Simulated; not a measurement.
# Sr3P2, PBEsol with spin-orbit coupling: a self-consistent calculation at fixed positions

Program: an electronic-structure code (development build), plane waves with its own PAW datasets. The cell is a known structure type with other elements put in, at an estimated volume, with no exact symmetry. It was generated, and needn't be a real material.

## Input

Lengths are in Å, energies in eV and positions fractional. Keys for the starting density, mixing and convergence are left out.

```yaml
crystal:
  lattice:
    - [5.04720914, 0.01920747, 0.10056187]
    - [0.01920747, 5.04594332, -0.04127426]
    - [0.10056187, -0.04127426, 5.10124821]
  atoms:
    - { symbol: Sr, position: [0.010349, 0.493558, 0.500596] }
    - { symbol: Sr, position: [0.504537, 0.003977, 0.504031] }
    - { symbol: Sr, position: [0.504313, 0.497749, 0.007066] }
    - { symbol: P, position: [0.495813, 0.495939, 0.492472] }
    - { symbol: P, position: [0.003911, 0.999562, 0.996136] }
kpoints:
  mp_grid: { grid: [4, 4, 4], shift: [0.5, 0.5, 0.0] }
magnetization:
  noncollinear: true
  spin_orbit: true
scf:
  occupations: { method: fermi_dirac }
hamiltonian:
  pseudopotentials: { kind: paw_fr }
  xc: pbesol
basis:
  ecutwfc: 420
```

## Result

- Free energy: -11959.6215 eV per cell, -2391.9243 eV per atom (its zero depends on the PAW datasets)
- Energy extrapolated to zero smearing: -11959.6202 eV per cell
- Valence electrons: 40
- k-points at the start of the run: 32
- Spin: spinor wavefunctions, with every site's spin moment under 0.01 μB

Electrons near each atom are the smooth valence density's integral over a sphere (radii in Å: Sr 1.40, P 1.39). The spheres may overlap, only waves up to 11 Å⁻¹ are summed, and the values aren't ionic charges.

| Atom | Electrons |
|---|---|
| Sr 1 | 8.32 |
| Sr 2 | 8.31 |
| Sr 3 | 8.29 |
| P 4 | 5.26 |
| P 5 | 4.16 |

Long-wave Fourier components of the smooth valence density, as its integral over the cell times exp(-iG·r), in electrons:

| h k l | d, Å | Re | Im |
|---|---|---|---|
| 0 0 1 | 5.098 | -7.41 | -0.21 |
| 0 1 0 | 5.045 | -7.37 | -0.67 |
| 1 0 0 | 5.044 | -7.38 | -0.27 |
| 1 0 1 | 3.659 | -0.19 | 0.71 |
| 0 1 -1 | 3.616 | -0.24 | -0.20 |
| 1 1 0 | 3.582 | -0.29 | 0.46 |
| 0 1 1 | 3.557 | -0.32 | 0.93 |
| 1 -1 0 | 3.553 | -0.30 | 0.31 |
| 1 0 -1 | 3.516 | -0.36 | 0.05 |
| 1 -1 1 | 2.970 | 13.6 | -1.13 |
| 1 1 1 | 2.954 | 13.5 | -0.94 |
| 1 1 -1 | 2.908 | 13.2 | -0.16 |
| 1 -1 -1 | 2.862 | 13.0 | -0.33 |
| 0 0 2 | 2.549 | 13.4 | -0.33 |

This state isn't known to be the ground state.
